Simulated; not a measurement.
# Nb, PBE: a self-consistent calculation at fixed positions

Program: an electronic-structure code (development build), plane waves with its own PAW datasets. The system is an isolated atom, molecule or cluster in a periodic box.

## Input

Lengths are in Å, energies in eV and positions fractional. Keys for the starting density, mixing and convergence are left out.

```yaml
crystal:
  lattice:
    - [9.794405, 0.0, 0.0]
    - [0.0, 10.675527, 0.0]
    - [0.0, 0.0, 9.573297]
  atoms:
    - { symbol: Nb, position: [0.464948, 0.812678, 0.259791] }
kpoints:
  mp_grid: { grid: [1, 1, 1], shift: [0.0, 0.0, 0.0] }
magnetization:
  spin_polarized: false
scf:
  occupations: { method: gaussian, width: 0.2371 }
  lower_state_search: "off"
hamiltonian:
  pseudopotentials: { kind: paw }
  xc: pbe
basis:
  ecutwfc: 420
```

## Result

- Free energy: -4543.2765 eV per cell, -4543.2765 eV per atom (its zero depends on the PAW datasets)
- Energy extrapolated to zero smearing: -4542.9426 eV per cell
- Valence electrons: 13
- k-points at the start of the run: 1
- Spin: not polarised

Electrons near each atom are the smooth valence density's integral over a sphere (radii in Å: Nb 1.40). The spheres may overlap, only waves up to 11 Å⁻¹ are summed, and the values aren't ionic charges.

| Atom | Electrons |
|---|---|
| Nb 1 | 10.81 |

Long-wave Fourier components of the smooth valence density, as its integral over the cell times exp(-iG·r), in electrons:

| h k l | d, Å | Re | Im |
|---|---|---|---|
| 0 1 0 | 10.675 | 4.65 | 11.2 |
| 1 0 0 | 9.794 | -11.7 | -2.61 |
| 0 0 1 | 9.573 | -0.73 | -11.9 |
| 1 1 0 | 7.217 | -1.94 | -11.1 |
| 1 -1 0 | 7.217 | -6.47 | 9.18 |
| 0 1 1 | 7.127 | 10.0 | -4.92 |
| 0 1 -1 | 7.127 | -10.6 | 3.65 |
| 1 0 1 | 6.846 | -1.75 | 10.9 |
| 1 0 -1 | 6.846 | 3.07 | -10.6 |
| 1 1 1 | 5.763 | -10.1 | 2.43 |
| 1 1 -1 | 5.763 | 10.4 | -1.17 |
| 1 -1 1 | 5.763 | 8.88 | 5.47 |
| 1 -1 -1 | 5.763 | -8.14 | -6.52 |
| 0 2 0 | 5.338 | -7.13 | 7.16 |

This state isn't known to be the ground state.
